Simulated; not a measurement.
# Sb2Mg2Cu2, HSE06: a self-consistent calculation at fixed positions

Program: an electronic-structure code (development build), plane waves with its own PAW datasets. The cell is strained, with displaced atoms. It was generated, and needn't be a real material.

## Input

Lengths are in Å, energies in eV and positions fractional. Keys for the starting density, mixing and convergence are left out.

```yaml
crystal:
  lattice:
    - [-3.076917, -0.027205, 3.117478]
    - [3.070151, 0.014361, 3.110712]
    - [0.041566, 6.169119, -0.012844]
  atoms:
    - { symbol: Sb, position: [0.996804, 0.003226, 0.998857] }
    - { symbol: Sb, position: [0.510366, 0.506941, 0.506557] }
    - { symbol: Mg, position: [0.002771, 0.9883, 0.496141] }
    - { symbol: Mg, position: [0.496287, 0.490283, 0.010322] }
    - { symbol: Cu, position: [0.995686, 0.513343, 0.242325] }
    - { symbol: Cu, position: [0.506444, 0.006519, 0.751721] }
kpoints:
  mp_grid: { grid: [3, 3, 2], shift: [0, 0, 0] }
magnetization:
  spin_polarized: false
scf:
  occupations: { method: fermi_dirac, width: 0.041 }
hamiltonian:
  pseudopotentials: { kind: paw }
  xc: hse06
basis:
  ecutwfc: 420
```

## Result

The hybrid ran on the mesh above. Its free energy and density were then corrected to a 4×4×3 mesh, by adding the change that a PBE run showed between the two meshes.

- Free energy: -30076.0328 eV per cell, -5012.6721 eV per atom (its zero depends on the PAW datasets)
- Valence electrons: 88
- k-points at the start of the run: 10
- Spin: not polarised

Electrons near each atom are the smooth valence density's integral over a sphere (radii in Å: Sb 1.40, Mg 1.40, Cu 1.40). The spheres may overlap, only waves up to 11 Å⁻¹ are summed, and the values aren't ionic charges.

| Atom | Electrons |
|---|---|
| Sb 1 | 13.23 |
| Sb 2 | 13.21 |
| Mg 3 | 8.89 |
| Mg 4 | 8.93 |
| Cu 5 | 18.75 |
| Cu 6 | 18.75 |

Long-wave Fourier components of the smooth valence density, as the integral over the cell of the density times exp(-iG·r), in electrons:

| h k l | d, Å | Re | Im |
|---|---|---|---|
| 0 0 1 | 6.169 | 1.04 | -0.15 |
| 1 0 0 | 4.380 | 0.03 | 1.77 |
| 0 1 0 | 4.370 | 0.04 | 1.08 |
| 1 0 -1 | 3.592 | 6.04 | 30.9 |
| 0 1 1 | 3.577 | 6.55 | 29.6 |
| 0 1 -1 | 3.555 | 2.62 | -32.8 |
| 1 0 1 | 3.550 | 5.43 | -31.8 |
| 1 1 0 | 3.114 | 2.93 | 2.08 |
| 0 0 2 | 3.084 | 2.83 | -2.32 |
| 1 -1 0 | 3.073 | 2.87 | -2.41 |
| 1 1 -1 | 2.784 | -0.54 | 1.34 |
| 1 1 1 | 2.775 | -1.06 | 0.93 |
| 1 -1 -1 | 2.766 | 0.77 | 1.11 |
| 1 -1 1 | 2.736 | -2.38 | 0.47 |

This state isn't known to be the ground state.
